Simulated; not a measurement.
# Ce2Sb2Au2, PBE with spin-orbit coupling: a self-consistent calculation at fixed positions

Program: an electronic-structure code (development build), plane waves with its own PAW datasets. The cell is a known structure type with other elements put in, at an estimated volume. It was generated, and needn't be a real material.

## Input

Lengths are in Å, energies in eV and positions fractional. Keys for the starting density, mixing and convergence are left out.

```yaml
crystal:
  lattice:
    - [2.42198, 4.194991, 0.0]
    - [-2.42198, 4.194991, 0.0]
    - [0.0, 0.0, 7.906918]
  atoms:
    - { symbol: Ce, position: [0.0, 0.0, 0.02326], spin: 1, spin_axis: [0.0, 0.0, 1.0] }
    - { symbol: Ce, position: [0.0, 0.0, 0.52326], spin: 1, spin_axis: [0.0, 0.0, 1.0] }
    - { symbol: Sb, position: [0.6667, 0.6666, 0.8014] }
    - { symbol: Sb, position: [0.3334, 0.3333, 0.3014] }
    - { symbol: Au, position: [0.6667, 0.6666, 0.22] }
    - { symbol: Au, position: [0.3334, 0.3333, 0.72] }
kpoints:
  mp_grid: { grid: [4, 4, 3], shift: [0.0, 0.0, 0.0] }
magnetization:
  noncollinear: true
  spin_orbit: true
scf:
  occupations: { method: fermi_dirac }
hamiltonian:
  pseudopotentials: { kind: paw_fr }
  xc: pbe
basis:
  ecutwfc: 420
```

## Result

- Free energy: -52515.0002 eV per cell, -8752.5000 eV per atom (its zero depends on the PAW datasets)
- Energy extrapolated to zero smearing: -52514.7615 eV per cell
- Valence electrons: 92
- k-points at the start of the run: 26
- Spin: spinor wavefunctions
- Total spin moment of the cell: about (0.0, 0.0, 2.1) μB

Electrons near each atom are the smooth valence density's integral over a sphere (radii in Å: Ce 1.40, Sb 1.40, Au 1.40). The spheres may overlap, only waves up to 11 Å⁻¹ are summed, and the values aren't ionic charges. The spin moments are the program's own, under a smooth weight round each atom that overlaps its neighbours', so an atom can show some of a neighbour's spin and they needn't add up to the total.

| Atom | Electrons | Spin moment (x, y, z), μB |
|---|---|---|
| Ce 1 | 9.29 | -0.01, 0.00, 0.80 |
| Ce 2 | 9.29 | -0.01, 0.00, 0.80 |
| Sb 3 | 13.15 | 0.00, 0.00, 0.01 |
| Sb 4 | 13.15 | 0.00, 0.00, 0.01 |
| Au 5 | 17.85 | 0.00, 0.00, 0.01 |
| Au 6 | 17.85 | 0.00, 0.00, 0.01 |

Long-wave Fourier components of the smooth valence density, as the integral over the cell of the density times exp(-iG·r), in electrons:

| h k l | d, Å | Re | Im |
|---|---|---|---|
| 0 1 0 | 4.195 | -11.8 | -0.01 |
| 1 0 0 | 4.195 | -11.8 | 0.01 |
| 1 1 0 | 4.195 | -11.7 | 0.00 |
| 0 0 2 | 3.954 | -31.0 | -1.38 |
| 0 1 1 | 3.706 | 6.29 | 10.2 |
| 0 1 -1 | 3.706 | -6.30 | 10.2 |
| 1 0 1 | 3.706 | 6.30 | 10.2 |
| 1 0 -1 | 3.706 | -6.29 | 10.2 |
| 1 1 1 | 3.706 | -6.30 | -10.2 |
| 1 1 -1 | 3.706 | 6.30 | -10.2 |
| 0 1 2 | 2.877 | 25.4 | -3.45 |
| 0 1 -2 | 2.877 | 25.4 | 3.46 |
| 1 0 2 | 2.877 | 25.4 | -3.46 |
| 1 0 -2 | 2.877 | 25.4 | 3.45 |

This state isn't known to be the ground state. An open f shell has many self-consistent states, and a run often ends in a higher one.
